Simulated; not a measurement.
# Br4Os2, a composed functional: a self-consistent calculation at fixed positions

Program: an electronic-structure code (development build), plane waves with its own PAW datasets. The cell is a known structure type with other elements put in, then strained and with its atoms displaced. It was generated, and needn't be a real material.

## Input

Lengths are in Å, energies in eV and positions fractional. Keys for the starting density, mixing and convergence are left out.

```yaml
crystal:
  lattice:
    - [-0.058298, 0.165878, 5.707068]
    - [5.684616, 0.014314, -0.058945]
    - [2.884737, 4.928726, -2.727394]
  atoms:
    - { symbol: Br, position: [0.120624, 0.101867, 0.227602] }
    - { symbol: Br, position: [0.885305, 0.901073, 0.776469] }
    - { symbol: Br, position: [0.392062, 0.323139, 0.785775] }
    - { symbol: Br, position: [0.596781, 0.685297, 0.214111] }
    - { symbol: Os, position: [0.243811, 0.9945, 0.992554] }
    - { symbol: Os, position: [0.747868, 0.999536, 0.002732] }
kpoints:
  mp_grid: { grid: [4, 4, 4], shift: [0.0, 0.0, 0.0] }
magnetization:
  spin_polarized: false
scf:
  occupations: { method: fermi_dirac }
  lower_state_search: "off"
hamiltonian:
  pseudopotentials: { kind: paw }
  xc: { exchange: { rpbe: 0.79, slater: 0.21 }, correlation: lda }
basis:
  ecutwfc: 420
```

## Result

- Free energy: -34010.6097 eV per cell, -5668.4350 eV per atom (its zero depends on the PAW datasets)
- Energy extrapolated to zero smearing: -34010.5496 eV per cell
- Valence electrons: 60
- k-points at the start of the run: 36
- Spin: not polarised

Electrons near each atom are the smooth valence density's integral over a sphere (radii in Å: Br 1.40, Os 1.40). The spheres may overlap, only waves up to 11 Å⁻¹ are summed, and the values aren't ionic charges.

| Atom | Electrons |
|---|---|
| Br 1 | 6.70 |
| Br 2 | 6.90 |
| Br 3 | 6.89 |
| Br 4 | 7.04 |
| Os 5 | 16.02 |
| Os 6 | 15.90 |

Long-wave Fourier components of the smooth valence density, as its integral over the cell times exp(-iG·r), in electrons:

| h k l | d, Å | Re | Im |
|---|---|---|---|
| 1 0 0 | 5.084 | -0.28 | -0.44 |
| 0 0 1 | 4.998 | 29.4 | 0.36 |
| 0 1 1 | 4.954 | 28.8 | 0.75 |
| 0 1 0 | 4.928 | 29.3 | 0.51 |
| 1 0 -1 | 4.827 | -0.33 | -0.27 |
| 1 -1 -1 | 4.067 | -0.87 | -0.11 |
| 1 1 0 | 3.983 | 0.58 | -0.03 |
| 1 -1 0 | 3.216 | 11.9 | 0.28 |
| 1 1 1 | 3.188 | -11.1 | 0.24 |
| 1 -1 -2 | 3.096 | -12.7 | -0.41 |
| 1 1 -1 | 3.047 | 11.0 | -0.04 |
| 1 0 1 | 2.955 | -0.01 | 0.18 |
| 0 1 2 | 2.882 | 16.4 | 0.93 |
| 0 1 -1 | 2.867 | 15.8 | 0.21 |

This state isn't known to be the ground state.
